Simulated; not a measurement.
# ReC6Ba2Ca, a composed functional: a self-consistent calculation at fixed positions

Program: an electronic-structure code (development build), plane waves with its own PAW datasets. The cell is a known structure type with other elements put in, at an estimated volume. It was generated, and needn't be a real material.

## Input

Lengths are in Å, energies in eV and positions fractional. Keys for the starting density, mixing and convergence are left out.

```yaml
crystal:
  lattice:
    - [0.0, 4.20888859, 4.20888859]
    - [4.20888859, 0.0, 4.20888859]
    - [4.20888859, 4.20888859, 0.0]
  atoms:
    - { symbol: Re, position: [0.0, 0.0, 0.0] }
    - { symbol: C, position: [0.767, 0.233, 0.233] }
    - { symbol: C, position: [0.233, 0.767, 0.233] }
    - { symbol: C, position: [0.233, 0.767, 0.767] }
    - { symbol: C, position: [0.767, 0.233, 0.767] }
    - { symbol: C, position: [0.233, 0.233, 0.767] }
    - { symbol: C, position: [0.767, 0.767, 0.233] }
    - { symbol: Ba, position: [0.25, 0.25, 0.25] }
    - { symbol: Ba, position: [0.75, 0.75, 0.75] }
    - { symbol: Ca, position: [0.5, 0.5, 0.5] }
kpoints:
  mp_grid: { grid: [4, 4, 4], shift: [0.0, 0.0, 0.0] }
magnetization:
  spin_polarized: false
scf:
  occupations: { method: fermi_dirac }
  lower_state_search: "off"
hamiltonian:
  pseudopotentials: { kind: paw }
  xc: { exchange: { slater: 0.82, rpbe: 0.18 }, correlation: lda }
basis:
  ecutwfc: 420
```

## Result

- Free energy: -25563.1346 eV per cell, -2556.3135 eV per atom (its zero depends on the PAW datasets)
- Energy extrapolated to zero smearing: -25563.0297 eV per cell
- Valence electrons: 69
- k-points at the start of the run: 8
- Spin: not polarised

Electrons near each atom are the smooth valence density's integral over a sphere (radii in Å: Re 1.40, C 1.06, Ba 1.40, Ca 1.40). The spheres may overlap, only waves up to 11 Å⁻¹ are summed, and the values aren't ionic charges.

| Atom | Electrons |
|---|---|
| Re 1 | 14.91 |
| C 2 | 3.58 |
| C 3 | 3.58 |
| C 4 | 3.58 |
| C 5 | 3.58 |
| C 6 | 3.58 |
| C 7 | 3.58 |
| Ba 8 | 7.46 |
| Ba 9 | 7.46 |
| Ca 10 | 9.30 |

Long-wave Fourier components of the smooth valence density, as its integral over the cell times exp(-iG·r), in electrons:

| h k l | d, Å | Re | Im |
|---|---|---|---|
| 0 0 1 | 4.860 | 5.83 | 0.00 |
| 0 1 0 | 4.860 | 5.83 | 0.00 |
| 1 0 0 | 4.860 | 5.83 | 0.00 |
| 1 1 1 | 4.860 | 5.83 | 0.00 |
| 0 1 1 | 4.209 | 13.1 | 0.00 |
| 1 0 1 | 4.209 | 13.1 | 0.00 |
| 1 1 0 | 4.209 | 13.1 | 0.00 |
| 0 1 -1 | 2.976 | 16.2 | 0.00 |
| 1 0 -1 | 2.976 | 16.2 | 0.00 |
| 1 1 2 | 2.976 | 16.2 | 0.00 |
| 1 2 1 | 2.976 | 16.2 | 0.00 |
| 1 -1 0 | 2.976 | 16.2 | 0.00 |
| 2 1 1 | 2.976 | 16.2 | 0.00 |
| 0 1 2 | 2.538 | 1.41 | 0.00 |

This state isn't known to be the ground state.
